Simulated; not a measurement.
# SiO5Li3Be, PBE: a self-consistent calculation at fixed positions

Program: an electronic-structure code (development build), plane waves with its own PAW datasets. The system is an isolated atom, molecule or cluster in a periodic box.

## Input

Lengths are in Å, energies in eV and positions fractional. Keys for the starting density, mixing and convergence are left out.

```yaml
crystal:
  lattice:
    - [14.473348, 0.0, 0.0]
    - [0.0, 16.324023, 0.0]
    - [0.0, 0.0, 15.369145]
  atoms:
    - { symbol: Si, position: [0.541915635, 0.478757589, 0.517560318] }
    - { symbol: O, position: [0.568639054, 0.574108884, 0.554120702] }
    - { symbol: Li, position: [0.620964722, 0.637334534, 0.480368249] }
    - { symbol: O, position: [0.568129995, 0.663936437, 0.404658523] }
    - { symbol: O, position: [0.587932945, 0.478189394, 0.421582079] }
    - { symbol: O, position: [0.428883539, 0.462441764, 0.533714545] }
    - { symbol: Li, position: [0.398255439, 0.477507188, 0.643056958] }
    - { symbol: Be, position: [0.379035278, 0.394657546, 0.48595124] }
    - { symbol: O, position: [0.44855574, 0.336063563, 0.431740477] }
    - { symbol: Li, position: [0.500437926, 0.400685338, 0.356943042] }
kpoints:
  mp_grid: { grid: [1, 1, 1], shift: [0.0, 0.0, 0.0] }
magnetization:
  spin_polarized: false
scf:
  occupations: { method: gaussian, width: 0.0316 }
  lower_state_search: "off"
hamiltonian:
  pseudopotentials: { kind: paw }
  xc: pbe
total_charge: 1
basis:
  ecutwfc: 420
```

## Result

- Free energy: -4169.3854 eV per cell, -416.9385 eV per atom (its zero depends on the PAW datasets)
- Energy extrapolated to zero smearing: -4169.3630 eV per cell
- Valence electrons: 44
- k-points at the start of the run: 1
- Spin: not polarised

Electrons near each atom are the smooth valence density's integral over a sphere (radii in Å: Si 1.40, O 0.95, Li 1.40, Be 1.31). The spheres may overlap, only waves up to 11 Å⁻¹ are summed, and the values aren't ionic charges.

| Atom | Electrons |
|---|---|
| Si 1 | 5.53 |
| O 2 | 5.63 |
| Li 3 | 5.26 |
| O 4 | 5.30 |
| O 5 | 5.64 |
| O 6 | 5.89 |
| Li 7 | 2.94 |
| Be 8 | 3.22 |
| O 9 | 5.54 |
| Li 10 | 3.35 |

Long-wave Fourier components of the smooth valence density, as its integral over the cell times exp(-iG·r), in electrons:

| h k l | d, Å | Re | Im |
|---|---|---|---|
| 0 1 0 | 16.324 | -34.6 | -0.79 |
| 0 0 1 | 15.369 | -38.6 | -5.96 |
| 1 0 0 | 14.473 | -38.6 | 4.05 |
| 0 1 1 | 11.190 | 29.4 | 3.29 |
| 0 1 -1 | 11.190 | 31.4 | -2.07 |
| 1 1 0 | 10.830 | 23.2 | -2.01 |
| 1 -1 0 | 10.830 | 37.3 | -4.29 |
| 1 0 1 | 10.537 | 36.7 | 1.82 |
| 1 0 -1 | 10.537 | 31.0 | -9.20 |
| 1 1 1 | 8.853 | -21.7 | 0.76 |
| 1 1 -1 | 8.853 | -18.8 | 3.27 |
| 1 -1 1 | 8.853 | -36.6 | 0.09 |
| 1 -1 -1 | 8.853 | -29.3 | 7.66 |
| 0 2 0 | 8.162 | 14.7 | 1.97 |

This state isn't known to be the ground state.
